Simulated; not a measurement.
# Re2Si2Al, HSE06: a self-consistent calculation at fixed positions

Program: an electronic-structure code (development build), plane waves with its own PAW datasets. The cell is a known structure type with other elements put in, then strained and with its atoms displaced. It was generated, and needn't be a real material.

## Input

Lengths are in Å, energies in eV and positions fractional. Keys for the starting density, mixing and convergence are left out.

```yaml
crystal:
  lattice:
    - [-0.021584, -0.026429, 3.641729]
    - [3.951646, -2.678633, 1.816993]
    - [3.942511, 2.633365, -1.862795]
  atoms:
    - { symbol: Re, position: [0.465696, 0.697943, 0.734812] }
    - { symbol: Re, position: [0.438431, 0.287501, 0.24474] }
    - { symbol: Si, position: [0.787317, 0.720853, 0.304687] }
    - { symbol: Si, position: [0.159142, 0.284257, 0.70568] }
    - { symbol: Al, position: [0.033255, 0.004818, 0.017739] }
kpoints:
  mp_grid: { grid: [4, 2, 3], shift: [0, 0, 0] }
magnetization:
  spin_polarized: false
scf:
  occupations: { method: fermi_dirac, width: 0.0871 }
hamiltonian:
  pseudopotentials: { kind: paw }
  xc: hse06
basis:
  ecutwfc: 420
```

## Result

The hybrid ran on the mesh above. Its free energy and density were then corrected to a 6×4×4 mesh, by adding the change that a PBE run showed between the two meshes.

- Free energy: -23545.5745 eV per cell, -4709.1149 eV per atom (its zero depends on the PAW datasets)
- Valence electrons: 41
- k-points at the start of the run: 14
- Spin: not polarised

Electrons near each atom are the smooth valence density's integral over a sphere (radii in Å: Re 1.40, Si 1.40, Al 1.40). The spheres may overlap, only waves up to 11 Å⁻¹ are summed, and the values aren't ionic charges.

| Atom | Electrons |
|---|---|
| Re 1 | 13.50 |
| Re 2 | 13.55 |
| Si 3 | 3.92 |
| Si 4 | 3.90 |
| Al 5 | 2.70 |

Long-wave Fourier components of the smooth valence density, as its integral over the cell times exp(-iG·r), in electrons:

| h k l | d, Å | Re | Im |
|---|---|---|---|
| 0 1 0 | 4.415 | -5.63 | -0.31 |
| 0 0 1 | 4.368 | -0.55 | -0.16 |
| 0 1 1 | 3.947 | -14.8 | -2.62 |
| 1 0 -1 | 3.321 | 0.00 | -0.22 |
| 1 1 0 | 3.292 | 1.29 | 0.55 |
| 1 1 -1 | 3.019 | -15.0 | -4.69 |
| 1 0 0 | 2.978 | -14.2 | -4.90 |
| 0 1 -1 | 2.642 | 12.8 | -0.26 |
| 1 0 -2 | 2.402 | 12.2 | 2.07 |
| 1 -1 -1 | 2.396 | 11.4 | 2.15 |
| 1 2 0 | 2.394 | 9.99 | 4.12 |
| 0 2 1 | 2.366 | 6.49 | 1.04 |
| 1 1 1 | 2.359 | 11.0 | 4.64 |
| 0 1 2 | 2.345 | 3.53 | 0.69 |

This state isn't known to be the ground state.
